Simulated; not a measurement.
# Ga2Zn, PBE: a self-consistent calculation at fixed positions

Program: an electronic-structure code (development build), plane waves with its own PAW datasets. The cell is a known structure type with other elements put in, then strained and with its atoms displaced. It was generated, and needn't be a real material.

## Input

Lengths are in Å, energies in eV and positions fractional. Keys for the starting density, mixing and convergence are left out.

```yaml
crystal:
  lattice:
    - [1.969653, 3.375926, -0.001807]
    - [-2.024861, 3.407801, 0.047049]
    - [-0.047309, 0.025293, 3.700903]
  atoms:
    - { symbol: Ga, position: [0.304422, 0.336269, 0.477885] }
    - { symbol: Ga, position: [0.636264, 0.705783, 0.494827] }
    - { symbol: Zn, position: [1.5e-05, 0.001692, 0.992187] }
kpoints:
  mp_grid: { grid: [5, 5, 5], shift: [0.0, 0.0, 0.0] }
magnetization:
  spin_polarized: false
scf:
  occupations: { method: fermi_dirac }
  lower_state_search: "off"
hamiltonian:
  pseudopotentials: { kind: paw }
  xc: pbe
basis:
  ecutwfc: 420
```

## Result

- Free energy: -10883.8460 eV per cell, -3627.9487 eV per atom (its zero depends on the PAW datasets)
- Energy extrapolated to zero smearing: -10883.8226 eV per cell
- Valence electrons: 38
- k-points at the start of the run: 63
- Spin: not polarised

Electrons near each atom are the smooth valence density's integral over a sphere (radii in Å: Ga 1.40, Zn 1.40). The spheres may overlap, only waves up to 11 Å⁻¹ are summed, and the values aren't ionic charges.

| Atom | Electrons |
|---|---|
| Ga 1 | 12.45 |
| Ga 2 | 12.46 |
| Zn 3 | 11.08 |

Long-wave Fourier components of the smooth valence density, as its integral over the cell times exp(-iG·r), in electrons:

| h k l | d, Å | Re | Im |
|---|---|---|---|
| 0 0 1 | 3.700 | -10.8 | -1.27 |
| 0 1 0 | 3.465 | 1.34 | 0.93 |
| 1 0 0 | 3.417 | -0.63 | -1.82 |
| 1 1 0 | 3.391 | -2.48 | -0.72 |
| 0 1 1 | 2.566 | 13.4 | 0.03 |
| 1 0 -1 | 2.529 | 16.5 | 0.53 |
| 1 1 1 | 2.517 | 17.8 | 1.73 |
| 0 1 -1 | 2.494 | 14.6 | -2.01 |
| 1 0 1 | 2.492 | 14.7 | 2.36 |
| 1 1 -1 | 2.484 | 16.4 | -0.73 |
| 1 -1 0 | 1.997 | 19.2 | 4.30 |
| 1 2 0 | 1.981 | 19.5 | -1.16 |
| 2 1 0 | 1.954 | 19.2 | 3.11 |
| 0 0 2 | 1.850 | 18.8 | 2.81 |

This state isn't known to be the ground state.
